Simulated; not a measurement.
# Sr2Y2Zn2Te6, PBEsol: a self-consistent calculation at fixed positions

Program: an electronic-structure code (development build), plane waves with its own PAW datasets. The cell is a known structure type with other elements put in, then strained and with its atoms displaced. It was generated, and needn't be a real material.

## Input

Lengths are in Å, energies in eV and positions fractional. Keys for the starting density, mixing and convergence are left out.

```yaml
crystal:
  lattice:
    - [4.456587, 0.079782, 0.140258]
    - [2.076315, -8.0948, 0.110636]
    - [-0.371244, 0.056284, -11.135857]
  atoms:
    - { symbol: Sr, position: [0.737276, 0.517775, 0.753993] }
    - { symbol: Sr, position: [0.239283, 0.493336, 0.253474] }
    - { symbol: "Y", position: [0.999403, 0.996939, 0.001657] }
    - { symbol: "Y", position: [0.015819, 0.993736, 0.494425] }
    - { symbol: Zn, position: [0.470855, 0.088535, 0.750852] }
    - { symbol: Zn, position: [0.540374, 0.931668, 0.250379] }
    - { symbol: Te, position: [0.373993, 0.251077, 0.934199] }
    - { symbol: Te, position: [0.590562, 0.759149, 0.439261] }
    - { symbol: Te, position: [0.603741, 0.763401, 0.058571] }
    - { symbol: Te, position: [0.356244, 0.251472, 0.551013] }
    - { symbol: Te, position: [0.087687, 0.87621, 0.764325] }
    - { symbol: Te, position: [0.923895, 0.128149, 0.256377] }
kpoints:
  mp_grid: { grid: [4, 3, 2], shift: [0.5, 0.5, 0.0] }
magnetization:
  spin_polarized: false
scf:
  occupations: { method: methfessel_paxton, width: 0.0893 }
  lower_state_search: "off"
hamiltonian:
  pseudopotentials: { kind: paw }
  xc: pbesol
basis:
  ecutwfc: 420
```

## Result

- Free energy: -62556.4261 eV per cell, -5213.0355 eV per atom (its zero depends on the PAW datasets)
- Energy extrapolated to zero smearing: -62556.4256 eV per cell
- Valence electrons: 162
- k-points at the start of the run: 12
- Spin: not polarised

Electrons near each atom are the smooth valence density's integral over a sphere (radii in Å: Sr 1.40, Y 1.40, Zn 1.40, Te 1.40). The spheres may overlap, only waves up to 11 Å⁻¹ are summed, and the values aren't ionic charges.

| Atom | Electrons |
|---|---|
| Sr 1 | 7.89 |
| Sr 2 | 7.90 |
| Y 3 | 8.92 |
| Y 4 | 8.90 |
| Zn 5 | 11.34 |
| Zn 6 | 11.36 |
| Te 7 | 14.23 |
| Te 8 | 14.24 |
| Te 9 | 14.24 |
| Te 10 | 14.19 |
| Te 11 | 14.22 |
| Te 12 | 14.24 |

Long-wave Fourier components of the smooth valence density, as its integral over the cell times exp(-iG·r), in electrons:

| h k l | d, Å | Re | Im |
|---|---|---|---|
| 0 0 1 | 11.118 | 0.40 | -0.76 |
| 0 1 0 | 8.130 | 44.6 | -0.47 |
| 0 1 -1 | 6.600 | -8.62 | 3.21 |
| 0 1 1 | 6.526 | 10.5 | 0.08 |
| 0 0 2 | 5.559 | -6.08 | 6.92 |
| 0 1 -2 | 4.614 | -6.14 | -0.77 |
| 0 1 2 | 4.564 | -4.98 | 3.17 |
| 1 0 0 | 4.331 | -19.7 | -5.08 |
| 1 1 0 | 4.250 | -15.2 | -2.24 |
| 1 0 -1 | 4.120 | -14.6 | 2.50 |
| 0 2 0 | 4.065 | -10.6 | 2.39 |
| 1 1 -1 | 4.059 | 12.6 | 1.94 |
| 1 0 1 | 3.956 | 15.0 | 1.74 |
| 1 1 1 | 3.886 | -11.1 | 2.10 |

This state isn't known to be the ground state.
